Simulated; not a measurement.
# O2S2CNH2, CAM-B3LYP: a self-consistent calculation at fixed positions

Program: an electronic-structure code (development build), plane waves with its own PAW datasets. The system is an isolated atom, molecule or cluster in a periodic box.

## Input

Lengths are in Å, energies in eV and positions fractional. Keys for the starting density, mixing and convergence are left out.

```yaml
crystal:
  lattice:
    - [11.197504, 0.0, 0.0]
    - [0.0, 10.801599, 0.0]
    - [0.0, 0.0, 10.18266]
  atoms:
    - { symbol: O, position: [0.594304235, 0.541654811, 0.400185237], spin: 0.0 }
    - { symbol: S, position: [0.651597071, 0.557583351, 0.544374118], spin: 1.0 }
    - { symbol: C, position: [0.462260327, 0.519254782, 0.420229769], spin: 0.0 }
    - { symbol: S, position: [0.372067808, 0.629080464, 0.407577102], spin: 0.0 }
    - { symbol: O, position: [0.442607834, 0.386718841, 0.414729351], spin: 0.0 }
    - { symbol: "N", position: [0.412924583, 0.370919536, 0.541927068], spin: 0.0 }
    - { symbol: H, position: [0.488015993, 0.375242186, 0.599814763], spin: 0.0 }
    - { symbol: H, position: [0.348402929, 0.422627592, 0.57799733], spin: 0.0 }
kpoints:
  mp_grid: { grid: [1, 1, 1], shift: [0, 0, 0] }
magnetization:
  spin_polarized: true
scf:
  occupations: { method: fermi_dirac }
hamiltonian:
  pseudopotentials: { kind: paw }
  xc: cam_b3lyp
basis:
  ecutwfc: 420
```

## Result

- Free energy: -3612.5687 eV per cell, -451.5711 eV per atom (its zero depends on the PAW datasets)
- Energy extrapolated to zero smearing: -3612.5687 eV per cell
- Valence electrons: 35
- k-points at the start of the run: 1
- Spin: collinear
- Total spin moment of the cell: about 1.0 μB

Electrons near each atom are the smooth valence density's integral over a sphere (radii in Å: O 0.95, S 1.32, C 1.06, N 1.02, H 0.66). The spheres may overlap, only waves up to 11 Å⁻¹ are summed, and the values aren't ionic charges. The spin moments are the program's own, from other spheres that don't overlap.

| Atom | Electrons | Spin moment, μB |
|---|---|---|
| O 1 | 5.83 | 0.16 |
| S 2 | 5.64 | 0.20 |
| C 3 | 4.49 | 0.00 |
| S 4 | 5.72 | 0.00 |
| O 5 | 5.98 | 0.00 |
| N 6 | 5.69 | 0.00 |
| H 7 | 0.95 | 0.00 |
| H 8 | 1.03 | 0.00 |

Long-wave Fourier components of the smooth valence density, as its integral over the cell times exp(-iG·r), in electrons:

| h k l | d, Å | Re | Im |
|---|---|---|---|
| 1 0 0 | 11.197 | -26.8 | -2.52 |
| 0 1 0 | 10.802 | -27.7 | -0.46 |
| 0 0 1 | 10.183 | -29.3 | -7.63 |
| 1 1 0 | 7.774 | 18.1 | 2.14 |
| 1 -1 0 | 7.774 | 24.3 | -1.69 |
| 1 0 1 | 7.534 | 20.7 | 8.59 |
| 1 0 -1 | 7.534 | 24.2 | -4.54 |
| 0 1 1 | 7.409 | 25.3 | 7.17 |
| 0 1 -1 | 7.409 | 21.0 | -5.40 |
| 1 1 1 | 6.179 | -15.1 | -8.95 |
| 1 1 -1 | 6.179 | -14.4 | 4.66 |
| 1 -1 1 | 6.179 | -18.2 | -2.32 |
| 1 -1 -1 | 6.179 | -23.0 | 6.08 |
| 2 0 0 | 5.599 | 9.96 | 5.30 |

This state isn't known to be the ground state.
